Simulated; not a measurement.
# Sb2Rh6, LDA: a self-consistent calculation at fixed positions

Program: an electronic-structure code (development build), plane waves with its own PAW datasets. The cell is a known structure type with other elements put in, at an estimated volume. It was generated, and needn't be a real material.

## Input

Lengths are in Å, energies in eV and positions fractional. Keys for the starting density, mixing and convergence are left out.

```yaml
crystal:
  lattice:
    - [2.85812039, 4.95040937, 0.0]
    - [-2.85812039, 4.95040937, 0.0]
    - [0.0, -3.30027292, 5.32395145]
  atoms:
    - { symbol: Sb, position: [0.182, 0.182, 0.546] }
    - { symbol: Sb, position: [0.818, 0.818, 0.454] }
    - { symbol: Rh, position: [0.422, 0.0785, 0.2415] }
    - { symbol: Rh, position: [0.741, 0.422, 0.2415] }
    - { symbol: Rh, position: [0.0785, 0.741, 0.2415] }
    - { symbol: Rh, position: [0.578, 0.9215, 0.7585] }
    - { symbol: Rh, position: [0.259, 0.578, 0.7585] }
    - { symbol: Rh, position: [0.9215, 0.259, 0.7585] }
kpoints:
  mp_grid: { grid: [4, 4, 4], shift: [0.0, 0.0, 0.5] }
magnetization:
  spin_polarized: false
scf:
  occupations: { method: cold, width: 0.0161 }
  lower_state_search: "off"
hamiltonian:
  pseudopotentials: { kind: paw }
  xc: lda
basis:
  ecutwfc: 420
```

## Result

- Free energy: -50332.6854 eV per cell, -6291.5857 eV per atom (its zero depends on the PAW datasets)
- Energy extrapolated to zero smearing: -50332.6854 eV per cell
- Valence electrons: 132
- k-points at the start of the run: 12
- Spin: not polarised

Electrons near each atom are the smooth valence density's integral over a sphere (radii in Å: Sb 1.40, Rh 1.40). The spheres may overlap, only waves up to 11 Å⁻¹ are summed, and the values aren't ionic charges.

| Atom | Electrons |
|---|---|
| Sb 1 | 14.46 |
| Sb 2 | 14.46 |
| Rh 3 | 16.35 |
| Rh 4 | 16.35 |
| Rh 5 | 16.35 |
| Rh 6 | 16.35 |
| Rh 7 | 16.35 |
| Rh 8 | 16.35 |

Long-wave Fourier components of the smooth valence density, as its integral over the cell times exp(-iG·r), in electrons:

| h k l | d, Å | Re | Im |
|---|---|---|---|
| 0 0 1 | 5.324 | -19.0 | 0.00 |
| 1 0 0 | 4.729 | 8.12 | 0.00 |
| 0 1 0 | 4.729 | 8.12 | 0.00 |
| 1 1 -1 | 4.729 | 8.12 | 0.00 |
| 0 1 -1 | 4.208 | -16.2 | 0.00 |
| 1 0 -1 | 4.208 | -16.2 | 0.00 |
| 1 1 0 | 4.208 | -16.2 | 0.00 |
| 1 0 1 | 3.108 | -1.15 | 0.00 |
| 0 1 1 | 3.108 | -1.15 | 0.00 |
| 1 1 -2 | 3.108 | -1.15 | 0.00 |
| 1 -1 0 | 2.858 | -13.7 | 0.00 |
| 2 1 -1 | 2.858 | -13.7 | 0.00 |
| 1 2 -1 | 2.858 | -13.7 | 0.00 |
| 0 1 -2 | 2.684 | 14.5 | 0.00 |

This state isn't known to be the ground state.
